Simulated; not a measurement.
# Co4Pr4Al2, a composed functional: a self-consistent calculation at fixed positions

Program: an electronic-structure code (development build), plane waves with its own PAW datasets. The cell is strained, with displaced atoms. It was generated, and needn't be a real material.

## Input

Lengths are in Å, energies in eV and positions fractional. Keys for the starting density, mixing and convergence are left out.

```yaml
crystal:
  lattice:
    - [4.817445, 2.837571, -0.130762]
    - [4.823868, -2.848559, -0.194827]
    - [2.126915, -0.088151, -7.602578]
  atoms:
    - { symbol: Co, position: [0.292528, 0.00119, 0.982332] }
    - { symbol: Co, position: [0.032548, 0.703045, 0.530817] }
    - { symbol: Co, position: [0.723134, 0.042124, 0.016151] }
    - { symbol: Co, position: [0.966618, 0.346069, 0.471326] }
    - { symbol: Pr, position: [0.537983, 0.157182, 0.665357] }
    - { symbol: Pr, position: [0.778508, 0.499556, 0.838753] }
    - { symbol: Pr, position: [0.497269, 0.773673, 0.333936] }
    - { symbol: Pr, position: [0.19951, 0.505257, 0.158578] }
    - { symbol: Al, position: [0.120849, 0.819552, 0.732932] }
    - { symbol: Al, position: [0.911678, 0.144887, 0.260316] }
kpoints:
  mp_grid: { grid: [4, 4, 3], shift: [0.0, 0.5, 0.5] }
magnetization:
  spin_polarized: false
scf:
  occupations: { method: fermi_dirac }
  lower_state_search: standard
hamiltonian:
  pseudopotentials: { kind: paw }
  xc: { exchange: r2scan, correlation: pbe }
basis:
  ecutwfc: 500
```

## Result

- Free energy: -49389.9213 eV per cell, -4938.9921 eV per atom (its zero depends on the PAW datasets)
- Energy extrapolated to zero smearing: -49389.3450 eV per cell
- Valence electrons: 126
- k-points at the start of the run: 24
- Spin: not polarised

Electrons near each atom are the smooth valence density's integral over a sphere (radii in Å: Co 1.39, Pr 1.40, Al 1.40). The spheres may overlap, only waves up to 11 Å⁻¹ are summed, and the values aren't ionic charges.

| Atom | Electrons |
|---|---|
| Co 1 | 16.57 |
| Co 2 | 16.90 |
| Co 3 | 16.58 |
| Co 4 | 16.74 |
| Pr 5 | 10.50 |
| Pr 6 | 10.52 |
| Pr 7 | 10.47 |
| Pr 8 | 10.51 |
| Al 9 | 2.33 |
| Al 10 | 2.20 |

Long-wave Fourier components of the smooth valence density, as the integral over the cell of the density times exp(-iG·r), in electrons:

| h k l | d, Å | Re | Im |
|---|---|---|---|
| 0 0 1 | 7.525 | 0.68 | 0.44 |
| 1 0 0 | 4.845 | 12.3 | 2.46 |
| 0 1 0 | 4.827 | 6.65 | -0.15 |
| 1 1 0 | 4.598 | -14.8 | 0.96 |
| 1 1 1 | 4.588 | 0.33 | -1.02 |
| 0 1 1 | 4.436 | 34.9 | -3.00 |
| 1 0 1 | 4.361 | -33.9 | -1.49 |
| 1 0 -1 | 3.837 | -15.5 | 0.26 |
| 0 1 -1 | 3.770 | 23.9 | -9.19 |
| 0 0 2 | 3.763 | 37.8 | -0.33 |
| 1 1 -1 | 3.484 | 6.69 | 0.11 |
| 1 1 2 | 3.470 | 31.4 | 1.09 |
| 0 1 2 | 3.261 | 15.6 | -5.60 |
| 1 0 2 | 3.196 | 15.7 | -1.97 |

This state isn't known to be the ground state. Spin polarisation was switched off, and a magnetic state may lie much lower.
